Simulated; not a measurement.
# SrGaHSi, a composed functional: a self-consistent calculation at fixed positions

Program: an electronic-structure code (development build), plane waves with its own PAW datasets. The cell matches entry 4124020 of the Crystallography Open Database, at 0.968 times its volume per atom.

## Input

Lengths are in Å, energies in eV and positions fractional. Keys for the starting density, mixing and convergence are left out.

```yaml
crystal:
  lattice:
    - [4.14310918, 0.0, 0.0]
    - [-2.07155459, 3.58803682, 0.0]
    - [0.0, 0.0, 4.94876046]
  atoms:
    - { symbol: Sr, position: [0.0, 0.0, 0.0] }
    - { symbol: Ga, position: [0.6667, 0.3333, 0.5494] }
    - { symbol: H, position: [0.6667, 0.3333, 0.9031] }
    - { symbol: Si, position: [0.3333, 0.6667, 0.4444] }
kpoints:
  mp_grid: { grid: [5, 5, 4], shift: [0.0, 0.0, 0.5] }
magnetization:
  spin_polarized: false
scf:
  occupations: { method: fermi_dirac }
  lower_state_search: "off"
hamiltonian:
  pseudopotentials: { kind: paw }
  xc: { exchange: slater, correlation: lyp }
basis:
  ecutwfc: 420
```

## Result

- Free energy: -7685.3313 eV per cell, -1921.3328 eV per atom (its zero depends on the PAW datasets)
- Energy extrapolated to zero smearing: -7685.3293 eV per cell
- Valence electrons: 28
- k-points at the start of the run: 30
- Spin: not polarised

Electrons near each atom are the smooth valence density's integral over a sphere (radii in Å: Sr 1.40, Ga 1.40, H 0.66, Si 1.40). The spheres may overlap, only waves up to 11 Å⁻¹ are summed, and the values aren't ionic charges.

| Atom | Electrons |
|---|---|
| Sr 1 | 8.09 |
| Ga 2 | 12.32 |
| H 3 | 0.65 |
| Si 4 | 3.35 |

Long-wave Fourier components of the smooth valence density, as its integral over the cell times exp(-iG·r), in electrons:

| h k l | d, Å | Re | Im |
|---|---|---|---|
| 0 0 1 | 4.949 | -5.14 | 3.01 |
| 1 -1 0 | 3.588 | -0.67 | -7.79 |
| 1 0 0 | 3.588 | -0.66 | 7.80 |
| 0 1 0 | 3.588 | -0.66 | -7.80 |
| 1 -1 1 | 2.905 | 11.9 | 4.71 |
| 1 -1 -1 | 2.905 | 5.85 | 7.45 |
| 1 0 1 | 2.905 | 5.84 | -7.45 |
| 1 0 -1 | 2.905 | 11.9 | -4.72 |
| 0 1 1 | 2.905 | 11.9 | 4.72 |
| 0 1 -1 | 2.905 | 5.84 | 7.45 |
| 0 0 2 | 2.474 | 10.7 | -3.87 |
| 2 -1 0 | 2.072 | 10.1 | 0.00 |
| 1 -2 0 | 2.072 | 10.1 | 0.00 |
| 1 1 0 | 2.072 | 10.1 | 0.00 |

This state isn't known to be the ground state.
